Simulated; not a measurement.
# O6Nd2V2, PBE +U: a self-consistent calculation at fixed positions

Program: an electronic-structure code (development build), plane waves with its own PAW datasets. The cell is a known structure type with other elements put in, at an estimated volume. It was generated, and needn't be a real material.

## Input

Lengths are in Å, energies in eV and positions fractional. Keys for the starting density, mixing and convergence are left out.

```yaml
crystal:
  lattice:
    - [2.64356252, 1.52626649, 4.28975973]
    - [-2.64356252, 1.52626649, 4.28975973]
    - [0.0, -3.05252204, 4.28975973]
  atoms:
    - { symbol: O, position: [0.7943, 0.7057, 0.25] }
    - { symbol: O, position: [0.25, 0.7943, 0.7057] }
    - { symbol: O, position: [0.7057, 0.25, 0.7943] }
    - { symbol: O, position: [0.2057, 0.2943, 0.75] }
    - { symbol: O, position: [0.75, 0.2057, 0.2943] }
    - { symbol: O, position: [0.2943, 0.75, 0.2057] }
    - { symbol: Nd, position: [0.25, 0.25, 0.25], spin: 3.0 }
    - { symbol: Nd, position: [0.75, 0.75, 0.75], spin: -3.0 }
    - { symbol: V, position: [0.0, 0.0, 0.0], spin: 2.0 }
    - { symbol: V, position: [0.5, 0.5, 0.5], spin: -2.0 }
kpoints:
  mp_grid: { grid: [4, 4, 4], shift: [0.5, 0.5, 0.5] }
magnetization:
  spin_polarized: true
scf:
  occupations: { method: methfessel_paxton, width: 0.1215 }
hamiltonian:
  pseudopotentials: { kind: paw }
  xc: pbe
  hubbard:
    projectors: all-electron-ortho-atomic
    sites:
      - { species: Nd, l: f, u: 3.12, j: 0.78 }
      - { species: V, l: d, u: 4.78, j: 0.48 }
basis:
  ecutwfc: 420
```

## Result

- Free energy: -23898.5595 eV per cell, -2389.8560 eV per atom (its zero depends on the PAW datasets)
- Energy extrapolated to zero smearing: -23898.5595 eV per cell
- Valence electrons: 90
- k-points at the start of the run: 32 (the crystal's symmetry wasn't imposed)
- Spin: collinear
- Total spin moment of the cell: about 0.0 μB

Electrons near each atom are the smooth valence density's integral over a sphere (radii in Å: O 0.95, Nd 1.40, V 1.40). The spheres may overlap, only waves up to 11 Å⁻¹ are summed, and the values aren't ionic charges. The spin moments are the program's own, from other spheres that don't overlap.

| Atom | Electrons | Spin moment, μB |
|---|---|---|
| O 1 | 5.86 | 0.00 |
| O 2 | 5.86 | 0.00 |
| O 3 | 5.86 | 0.00 |
| O 4 | 5.86 | 0.00 |
| O 5 | 5.86 | 0.00 |
| O 6 | 5.86 | 0.00 |
| Nd 7 | 11.53 | 2.88 |
| Nd 8 | 11.53 | -2.88 |
| V 9 | 14.13 | 1.35 |
| V 10 | 14.13 | -1.35 |

Long-wave Fourier components of the smooth valence density, as the integral over the cell of the density times exp(-iG·r), in electrons:

| h k l | d, Å | Re | Im |
|---|---|---|---|
| 0 1 0 | 4.314 | -0.03 | 0.00 |
| 1 0 0 | 4.314 | 0.03 | 0.00 |
| 1 1 0 | 3.731 | 11.8 | 0.00 |
| 1 0 1 | 3.731 | 11.8 | 0.00 |
| 0 1 1 | 3.731 | 11.8 | 0.00 |
| 0 1 -1 | 2.644 | 17.2 | 0.00 |
| 1 0 -1 | 2.644 | 17.2 | 0.00 |
| 1 -1 0 | 2.644 | 17.2 | 0.00 |
| 2 1 1 | 2.632 | 18.3 | 0.00 |
| 1 2 1 | 2.632 | 18.3 | 0.00 |
| 1 1 2 | 2.632 | 18.2 | 0.00 |
| 1 -1 1 | 2.254 | -0.10 | 0.01 |
| 1 -1 -1 | 2.254 | 0.10 | -0.01 |
| 2 1 0 | 2.251 | -7.61 | 0.00 |

This state isn't known to be the ground state. An open f shell has many self-consistent states, and a run often ends in a higher one.
